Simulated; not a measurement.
# Ti10Rh2Sn4, RPBE: a self-consistent calculation at fixed positions

Program: an electronic-structure code (development build), plane waves with its own PAW datasets. The cell is a known structure type with other elements put in, at an estimated volume. It was generated, and needn't be a real material.

## Input

Lengths are in Å, energies in eV and positions fractional. Keys for the starting density, mixing and convergence are left out.

```yaml
crystal:
  lattice:
    - [0.0, 0.0, 5.218762]
    - [5.149034, -5.149034, 2.609381]
    - [5.149034, 5.149034, -2.609381]
  atoms:
    - { symbol: Ti, position: [0.2105, 0.8587, 0.2797] }
    - { symbol: Ti, position: [0.0692, 0.7203, 0.8587] }
    - { symbol: Ti, position: [0.7895, 0.1413, 0.7203] }
    - { symbol: Ti, position: [0.9308, 0.2797, 0.1413] }
    - { symbol: Ti, position: [0.2895, 0.2797, 0.8587] }
    - { symbol: Ti, position: [0.4308, 0.8587, 0.7203] }
    - { symbol: Ti, position: [0.7105, 0.7203, 0.1413] }
    - { symbol: Ti, position: [0.5692, 0.1413, 0.2797] }
    - { symbol: Ti, position: [0.75, 0.5, 0.5] }
    - { symbol: Ti, position: [0.25, 0.5, 0.5] }
    - { symbol: Rh, position: [0.25, 0.0, 0.0] }
    - { symbol: Rh, position: [0.75, 0.0, 0.0] }
    - { symbol: Sn, position: [0.6635, 0.5, 0.827] }
    - { symbol: Sn, position: [0.1635, 0.173, 0.5] }
    - { symbol: Sn, position: [0.3365, 0.5, 0.173] }
    - { symbol: Sn, position: [0.8365, 0.827, 0.5] }
kpoints:
  mp_grid: { grid: [4, 3, 3], shift: [0.5, 0.0, 0.0] }
magnetization:
  spin_polarized: false
scf:
  occupations: { method: fermi_dirac, width: 0.0321 }
  lower_state_search: "off"
hamiltonian:
  pseudopotentials: { kind: paw }
  xc: rpbe
basis:
  ecutwfc: 420
```

## Result

- Free energy: -61997.5138 eV per cell, -3874.8446 eV per atom (its zero depends on the PAW datasets)
- Energy extrapolated to zero smearing: -61997.4709 eV per cell
- Valence electrons: 210
- k-points at the start of the run: 12
- Spin: not polarised

Electrons near each atom are the smooth valence density's integral over a sphere (radii in Å: Ti 1.40, Rh 1.40, Sn 1.40). The spheres may overlap, only waves up to 11 Å⁻¹ are summed, and the values aren't ionic charges.

| Atom | Electrons |
|---|---|
| Ti 1 | 10.93 |
| Ti 2 | 10.93 |
| Ti 3 | 10.93 |
| Ti 4 | 10.93 |
| Ti 5 | 10.93 |
| Ti 6 | 10.93 |
| Ti 7 | 10.93 |
| Ti 8 | 10.93 |
| Ti 9 | 11.07 |
| Ti 10 | 11.07 |
| Rh 11 | 16.65 |
| Rh 12 | 16.65 |
| Sn 13 | 12.64 |
| Sn 14 | 12.64 |
| Sn 15 | 12.64 |
| Sn 16 | 12.64 |

Long-wave Fourier components of the smooth valence density, as its integral over the cell times exp(-iG·r), in electrons:

| h k l | d, Å | Re | Im |
|---|---|---|---|
| 0 0 1 | 7.282 | 15.4 | 0.00 |
| 0 1 0 | 7.282 | 15.4 | 0.00 |
| 0 1 1 | 5.149 | 18.4 | 0.00 |
| 0 1 -1 | 5.149 | 18.4 | 0.00 |
| 0 0 2 | 3.641 | 11.5 | 0.00 |
| 0 2 0 | 3.641 | 11.5 | 0.00 |
| 1 0 1 | 3.453 | -10.3 | 0.00 |
| 1 0 -2 | 3.453 | 10.3 | 0.00 |
| 1 1 1 | 3.453 | 10.3 | 0.00 |
| 1 1 -2 | 3.453 | -10.3 | 0.00 |
| 1 2 0 | 3.453 | -10.3 | 0.00 |
| 1 2 -1 | 3.453 | 10.3 | 0.00 |
| 1 -1 0 | 3.453 | 10.3 | 0.00 |
| 1 -1 -1 | 3.453 | -10.3 | 0.00 |

This state isn't known to be the ground state.
